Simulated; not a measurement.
# Ir2P2, PBE: a self-consistent calculation at fixed positions

Program: an electronic-structure code (development build), plane waves with its own PAW datasets. The cell is a known structure type with other elements put in, at an estimated volume. It was generated, and needn't be a real material.

## Input

Lengths are in Å, energies in eV and positions fractional. Keys for the starting density, mixing and convergence are left out.

```yaml
crystal:
  lattice:
    - [2.62743011, 2.62743011, 5.25486023]
    - [5.25486023, 2.62743011, 2.62743011]
    - [2.62743011, 5.25486023, 2.62743011]
  atoms:
    - { symbol: Ir, position: [0.0, 0.0, 0.0], spin: 1, spin_axis: [0.40825, 0.8165, 0.40825] }
    - { symbol: Ir, position: [0.5, 0.5, 0.5], spin: 1, spin_axis: [0.40825, 0.8165, 0.40825] }
    - { symbol: P, position: [0.125, 0.125, 0.125] }
    - { symbol: P, position: [0.625, 0.625, 0.625] }
kpoints:
  mp_grid: { grid: [6, 6, 6], shift: [0.5, 0.5, 0.5] }
magnetization:
  noncollinear: true
  spin_orbit: false
scf:
  occupations: { method: gaussian, width: 0.1416 }
hamiltonian:
  pseudopotentials: { kind: paw }
  xc: pbe
basis:
  ecutwfc: 420
```

## Result

- Free energy: -25383.5636 eV per cell, -6345.8909 eV per atom (its zero depends on the PAW datasets)
- Energy extrapolated to zero smearing: -25383.5497 eV per cell
- Valence electrons: 44
- k-points at the start of the run: 28
- Spin: spinor wavefunctions, with every site's spin moment under 0.01 μB

Electrons near each atom are the smooth valence density's integral over a sphere (radii in Å: Ir 1.40, P 1.39). The spheres may overlap, only waves up to 11 Å⁻¹ are summed, and the values aren't ionic charges.

| Atom | Electrons |
|---|---|
| Ir 1 | 16.29 |
| Ir 2 | 16.29 |
| P 3 | 5.36 |
| P 4 | 5.36 |

Long-wave Fourier components of the smooth valence density, as its integral over the cell times exp(-iG·r), in electrons:

| h k l | d, Å | Re | Im |
|---|---|---|---|
| 0 1 1 | 3.034 | 20.1 | -3.55 |
| 1 0 1 | 3.034 | 20.1 | -3.55 |
| 1 1 0 | 3.034 | 20.1 | -3.55 |
| 2 2 2 | 3.034 | 20.0 | 3.55 |
| 1 1 2 | 2.627 | 14.7 | 0.00 |
| 2 1 1 | 2.627 | 14.7 | 0.00 |
| 1 2 1 | 2.627 | 14.7 | 0.00 |
| 1 0 -1 | 1.858 | 10.1 | 0.00 |
| 0 1 -1 | 1.858 | 10.1 | 0.00 |
| 1 -1 0 | 1.858 | 10.1 | 0.00 |
| 3 2 3 | 1.858 | 10.1 | 0.00 |
| 3 3 2 | 1.858 | 10.1 | 0.00 |
| 2 3 3 | 1.858 | 10.1 | 0.00 |
| 0 0 2 | 1.584 | 6.68 | 0.40 |

This state isn't known to be the ground state.
